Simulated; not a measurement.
# Cs2FeF6Ag, r2SCAN: a self-consistent calculation at fixed positions

Program: an electronic-structure code (development build), plane waves with its own PAW datasets. The cell is a known structure type with other elements put in, at an estimated volume. It was generated, and needn't be a real material.

## Input

Lengths are in Å, energies in eV and positions fractional. Keys for the starting density, mixing and convergence are left out.

```yaml
crystal:
  lattice:
    - [0.0, 4.30036725, 4.30036725]
    - [4.30036725, 0.0, 4.30036725]
    - [4.30036725, 4.30036725, 0.0]
  atoms:
    - { symbol: Cs, position: [0.25, 0.25, 0.25] }
    - { symbol: Cs, position: [0.75, 0.75, 0.75] }
    - { symbol: Fe, position: [0.0, 0.0, 0.0], spin: 4.0 }
    - { symbol: F, position: [0.7769, 0.2231, 0.2231] }
    - { symbol: F, position: [0.2231, 0.7769, 0.2231] }
    - { symbol: F, position: [0.2231, 0.7769, 0.7769] }
    - { symbol: F, position: [0.7769, 0.2231, 0.7769] }
    - { symbol: F, position: [0.2231, 0.2231, 0.7769] }
    - { symbol: F, position: [0.7769, 0.7769, 0.2231] }
    - { symbol: Ag, position: [0.5, 0.5, 0.5] }
kpoints:
  mp_grid: { grid: [4, 4, 4], shift: [0.0, 0.0, 0.0] }
magnetization:
  spin_polarized: true
scf:
  occupations: { method: tetrahedron }
hamiltonian:
  pseudopotentials: { kind: paw }
  xc: r2scan
basis:
  ecutwfc: 500
```

## Result

- Free energy: -28328.4005 eV per cell, -2832.8400 eV per atom (its zero depends on the PAW datasets)
- Valence electrons: 95
- k-points at the start of the run: 8
- Spin: collinear
- Total spin moment of the cell: about 5.0 μB

Electrons near each atom are the smooth valence density's integral over a sphere (radii in Å: Cs 1.40, Fe 1.40, F 0.96, Ag 1.40). The spheres may overlap, only waves up to 11 Å⁻¹ are summed, and the values aren't ionic charges. The spin moments are the program's own, from other spheres that don't overlap.

| Atom | Electrons | Spin moment, μB |
|---|---|---|
| Cs 1 | 6.73 | 0.00 |
| Cs 2 | 6.73 | 0.00 |
| Fe 3 | 16.19 | 3.97 |
| F 4 | 6.75 | 0.10 |
| F 5 | 6.75 | 0.10 |
| F 6 | 6.75 | 0.10 |
| F 7 | 6.75 | 0.10 |
| F 8 | 6.75 | 0.10 |
| F 9 | 6.75 | 0.10 |
| Ag 10 | 17.88 | 0.04 |

Long-wave Fourier components of the smooth valence density, as its integral over the cell times exp(-iG·r), in electrons:

| h k l | d, Å | Re | Im |
|---|---|---|---|
| 0 0 1 | 4.966 | 3.98 | 0.00 |
| 0 1 0 | 4.966 | 3.98 | 0.00 |
| 1 0 0 | 4.966 | 3.98 | 0.00 |
| 1 1 1 | 4.966 | 3.98 | 0.00 |
| 0 1 1 | 4.300 | 31.4 | 0.00 |
| 1 0 1 | 4.300 | 31.4 | 0.00 |
| 1 1 0 | 4.300 | 31.4 | 0.00 |
| 0 1 -1 | 3.041 | 20.3 | 0.00 |
| 1 0 -1 | 3.041 | 20.3 | 0.00 |
| 1 1 2 | 3.041 | 20.3 | 0.00 |
| 1 2 1 | 3.041 | 20.3 | 0.00 |
| 1 -1 0 | 3.041 | 20.3 | 0.00 |
| 2 1 1 | 3.041 | 20.3 | 0.00 |
| 0 1 2 | 2.593 | -2.68 | 0.00 |

This state isn't known to be the ground state.
